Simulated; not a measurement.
# Si2HoCu2, PBE: a self-consistent calculation at fixed positions

Program: an electronic-structure code (development build), plane waves with its own PAW datasets. The cell is a known structure type with other elements put in, then strained and with its atoms displaced. It was generated, and needn't be a real material.

## Input

Lengths are in Å, energies in eV and positions fractional. Keys for the starting density, mixing and convergence are left out.

```yaml
crystal:
  lattice:
    - [-0.058178, 4.038098, 0.009913]
    - [4.01594, -0.058178, 0.2325]
    - [1.688651, 1.977586, -4.953162]
  atoms:
    - { symbol: Si, position: [0.421011, 0.401986, 0.213212] }
    - { symbol: Si, position: [0.692369, 0.596942, 0.762508] }
    - { symbol: Ho, position: [0.999555, 0.984131, 0.970797] }
    - { symbol: Cu, position: [0.746047, 0.266305, 0.489182] }
    - { symbol: Cu, position: [0.264754, 0.720189, 0.50447] }
kpoints:
  mp_grid: { grid: [5, 5, 4], shift: [0.5, 0.5, 0.5] }
magnetization:
  spin_polarized: false
scf:
  occupations: { method: fermi_dirac }
  lower_state_search: "off"
hamiltonian:
  pseudopotentials: { kind: paw }
  xc: pbe
basis:
  ecutwfc: 420
```

## Result

- Free energy: -25840.7378 eV per cell, -5168.1476 eV per atom (its zero depends on the PAW datasets)
- Energy extrapolated to zero smearing: -25840.3941 eV per cell
- Valence electrons: 67
- k-points at the start of the run: 50
- Spin: not polarised

Electrons near each atom are the smooth valence density's integral over a sphere (radii in Å: Si 1.40, Ho 1.40, Cu 1.40). The spheres may overlap, only waves up to 11 Å⁻¹ are summed, and the values aren't ionic charges.

| Atom | Electrons |
|---|---|
| Si 1 | 3.62 |
| Si 2 | 3.78 |
| Ho 3 | 18.99 |
| Cu 4 | 18.75 |
| Cu 5 | 18.80 |

Long-wave Fourier components of the smooth valence density, as its integral over the cell times exp(-iG·r), in electrons:

| h k l | d, Å | Re | Im |
|---|---|---|---|
| 0 0 1 | 5.049 | -16.1 | 2.60 |
| 0 1 0 | 3.870 | 7.91 | 1.38 |
| 1 0 0 | 3.758 | 11.4 | 0.99 |
| 1 0 1 | 3.739 | 15.7 | 3.72 |
| 0 1 1 | 3.577 | 15.2 | 4.25 |
| 1 -1 0 | 2.882 | -13.0 | 0.15 |
| 1 1 1 | 2.799 | -14.2 | 2.32 |
| 0 1 -1 | 2.733 | 18.7 | -0.99 |
| 1 0 -1 | 2.595 | 13.0 | -2.56 |
| 1 -1 1 | 2.591 | 38.7 | -0.54 |
| 1 0 2 | 2.576 | 7.56 | 4.24 |
| 1 1 0 | 2.542 | 38.6 | 1.42 |
| 0 0 2 | 2.525 | 36.4 | 5.16 |
| 0 1 2 | 2.440 | 9.50 | 5.15 |

This state isn't known to be the ground state.
